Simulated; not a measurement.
# LuAs, r2SCAN: a self-consistent calculation at fixed positions

Program: an electronic-structure code (development build), plane waves with its own PAW datasets. The cell is a known structure type with other elements put in, at an estimated volume. It was generated, and needn't be a real material.

## Input

Lengths are in Å, energies in eV and positions fractional. Keys for the starting density, mixing and convergence are left out.

```yaml
crystal:
  lattice:
    - [0.0, 2.855829, 2.855829]
    - [2.855829, 0.0, 2.855829]
    - [2.855829, 2.855829, 0.0]
  atoms:
    - { symbol: Lu, position: [0.0, 0.0, 0.0] }
    - { symbol: As, position: [0.5, 0.5, 0.5] }
kpoints:
  mp_grid: { grid: [6, 6, 6], shift: [0.0, 0.0, 0.0] }
magnetization:
  spin_polarized: false
scf:
  occupations: { method: fermi_dirac }
  lower_state_search: "off"
hamiltonian:
  pseudopotentials: { kind: paw }
  xc: r2scan
basis:
  ecutwfc: 500
```

## Result

- Free energy: -19611.6815 eV per cell, -9805.8408 eV per atom (its zero depends on the PAW datasets)
- Energy extrapolated to zero smearing: -19611.6791 eV per cell
- Valence electrons: 40
- k-points at the start of the run: 16
- Spin: not polarised

Electrons near each atom are the smooth valence density's integral over a sphere (radii in Å: Lu 1.40, As 1.40). The spheres may overlap, only waves up to 11 Å⁻¹ are summed, and the values aren't ionic charges.

| Atom | Electrons |
|---|---|
| Lu 1 | 22.78 |
| As 2 | 14.31 |

Long-wave Fourier components of the smooth valence density, as its integral over the cell times exp(-iG·r), in electrons:

| h k l | d, Å | Re | Im |
|---|---|---|---|
| 0 1 0 | 3.298 | 7.27 | 0.00 |
| 1 0 0 | 3.298 | 7.27 | 0.00 |
| 1 1 1 | 3.298 | 7.27 | 0.00 |
| 0 0 1 | 3.298 | 7.27 | 0.00 |
| 0 1 1 | 2.856 | 26.5 | 0.00 |
| 1 0 1 | 2.856 | 26.5 | 0.00 |
| 1 1 0 | 2.856 | 26.5 | 0.00 |
| 1 2 1 | 2.019 | 19.9 | 0.00 |
| 2 1 1 | 2.019 | 19.9 | 0.00 |
| 0 1 -1 | 2.019 | 19.9 | 0.00 |
| 1 0 -1 | 2.019 | 19.9 | 0.00 |
| 1 1 2 | 2.019 | 19.9 | 0.00 |
| 1 -1 0 | 2.019 | 19.9 | 0.00 |
| 0 2 1 | 1.722 | 4.61 | 0.00 |

This state isn't known to be the ground state.
